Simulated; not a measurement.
# Rh3Al2Ce, PBE: a self-consistent calculation at fixed positions

Program: an electronic-structure code (development build), plane waves with its own PAW datasets. The cell is a known structure type with other elements put in, then strained and with its atoms displaced. It was generated, and needn't be a real material.

## Input

Lengths are in Å, energies in eV and positions fractional. Keys for the starting density, mixing and convergence are left out.

```yaml
crystal:
  lattice:
    - [2.914425, 4.96639, 0.119729]
    - [-2.75986, 4.877152, 0.049474]
    - [0.039022, 0.05426, 3.193829]
  atoms:
    - { symbol: Rh, position: [0.500011, 0.494259, 0.491285] }
    - { symbol: Rh, position: [0.489287, 0.999016, 0.49514] }
    - { symbol: Rh, position: [0.015997, 0.499196, 0.508346] }
    - { symbol: Al, position: [0.338841, 0.325619, 0.010582] }
    - { symbol: Al, position: [0.67455, 0.668102, 0.008053] }
    - { symbol: Ce, position: [0.995696, 0.997997, 0.987388] }
kpoints:
  mp_grid: { grid: [4, 4, 6], shift: [0.5, 0.5, 0.5] }
magnetization:
  spin_polarized: false
scf:
  occupations: { method: fermi_dirac }
  lower_state_search: "off"
hamiltonian:
  pseudopotentials: { kind: paw }
  xc: pbe
basis:
  ecutwfc: 420
```

## Result

- Free energy: -26861.9267 eV per cell, -4476.9878 eV per atom (its zero depends on the PAW datasets)
- Energy extrapolated to zero smearing: -26861.8020 eV per cell
- Valence electrons: 69
- k-points at the start of the run: 48
- Spin: not polarised

Electrons near each atom are the smooth valence density's integral over a sphere (radii in Å: Rh 1.40, Al 1.40, Ce 1.40). The spheres may overlap, only waves up to 11 Å⁻¹ are summed, and the values aren't ionic charges.

| Atom | Electrons |
|---|---|
| Rh 1 | 16.76 |
| Rh 2 | 16.86 |
| Rh 3 | 16.78 |
| Al 4 | 3.77 |
| Al 5 | 3.47 |
| Ce 6 | 9.40 |

Long-wave Fourier components of the smooth valence density, as its integral over the cell times exp(-iG·r), in electrons:

| h k l | d, Å | Re | Im |
|---|---|---|---|
| 1 0 0 | 4.980 | -7.81 | -2.11 |
| 1 1 0 | 4.918 | -7.79 | 1.20 |
| 0 1 0 | 4.849 | -7.65 | -0.43 |
| 0 0 1 | 3.192 | -27.4 | -0.08 |
| 2 1 0 | 2.877 | -5.20 | 3.32 |
| 1 -1 0 | 2.836 | -5.28 | 0.09 |
| 1 2 0 | 2.801 | -5.36 | -2.25 |
| 1 0 1 | 2.735 | 13.4 | 3.47 |
| 1 1 1 | 2.719 | 13.1 | -0.84 |
| 0 1 -1 | 2.671 | 13.0 | 0.34 |
| 0 1 1 | 2.661 | 12.8 | 0.41 |
| 1 0 -1 | 2.642 | 12.8 | 0.05 |
| 1 1 -1 | 2.637 | 12.7 | 0.02 |
| 2 0 0 | 2.490 | 29.4 | -0.41 |

This state isn't known to be the ground state.
